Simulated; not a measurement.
# NdBi2O4Br, a composed functional: a self-consistent calculation at fixed positions

Program: an electronic-structure code (development build), plane waves with its own PAW datasets. The cell matches entry 1526511 of the Crystallography Open Database, at 1.044 times its volume per atom.

## Input

Lengths are in Å, energies in eV and positions fractional. Keys for the starting density, mixing and convergence are left out.

```yaml
crystal:
  lattice:
    - [3.98436, 0.0, 0.0]
    - [0.0, 3.98436, 0.0]
    - [0.0, 0.0, 9.352467]
  atoms:
    - { symbol: Nd, position: [0.0, 0.0, 0.0] }
    - { symbol: Bi, position: [0.5, 0.5, 0.7242] }
    - { symbol: Bi, position: [0.5, 0.5, 0.2758] }
    - { symbol: O, position: [0.5, 0.0, 0.839] }
    - { symbol: O, position: [0.0, 0.5, 0.839] }
    - { symbol: O, position: [0.5, 0.0, 0.161] }
    - { symbol: O, position: [0.0, 0.5, 0.161] }
    - { symbol: Br, position: [0.0, 0.0, 0.5] }
kpoints:
  mp_grid: { grid: [5, 5, 2], shift: [0.5, 0.5, 0.5] }
magnetization:
  spin_polarized: false
scf:
  occupations: { method: fermi_dirac }
  lower_state_search: "off"
hamiltonian:
  pseudopotentials: { kind: paw }
  xc: { exchange: { rpw86: 0.3, slater: 0.7 }, correlation: pbe }
basis:
  ecutwfc: 420
```

## Result

- Free energy: -36369.5581 eV per cell, -4546.1948 eV per atom (its zero depends on the PAW datasets)
- Energy extrapolated to zero smearing: -36369.2292 eV per cell
- Valence electrons: 75
- k-points at the start of the run: 6
- Spin: not polarised

Electrons near each atom are the smooth valence density's integral over a sphere (radii in Å: Nd 1.40, Bi 1.40, O 0.95, Br 1.40). The spheres may overlap, only waves up to 11 Å⁻¹ are summed, and the values aren't ionic charges.

| Atom | Electrons |
|---|---|
| Nd 1 | 11.44 |
| Bi 2 | 12.68 |
| Bi 3 | 12.68 |
| O 4 | 5.60 |
| O 5 | 5.60 |
| O 6 | 5.60 |
| O 7 | 5.60 |
| Br 8 | 5.97 |

Long-wave Fourier components of the smooth valence density, as its integral over the cell times exp(-iG·r), in electrons:

| h k l | d, Å | Re | Im |
|---|---|---|---|
| 0 0 1 | 9.352 | 14.2 | 0.00 |
| 0 0 2 | 4.676 | -15.6 | 0.00 |
| 0 1 0 | 3.984 | -6.83 | 0.00 |
| 1 0 0 | 3.984 | -6.83 | 0.00 |
| 0 1 1 | 3.666 | 7.37 | 0.00 |
| 0 1 -1 | 3.666 | 7.37 | 0.00 |
| 1 0 1 | 3.666 | 7.37 | 0.00 |
| 1 0 -1 | 3.666 | 7.37 | 0.00 |
| 0 0 3 | 3.118 | -6.88 | 0.00 |
| 0 1 2 | 3.033 | 24.5 | 0.00 |
| 0 1 -2 | 3.033 | 24.5 | 0.00 |
| 1 0 2 | 3.033 | 24.5 | 0.00 |
| 1 0 -2 | 3.033 | 24.5 | 0.00 |
| 1 1 0 | 2.817 | 5.93 | 0.00 |

This state isn't known to be the ground state.
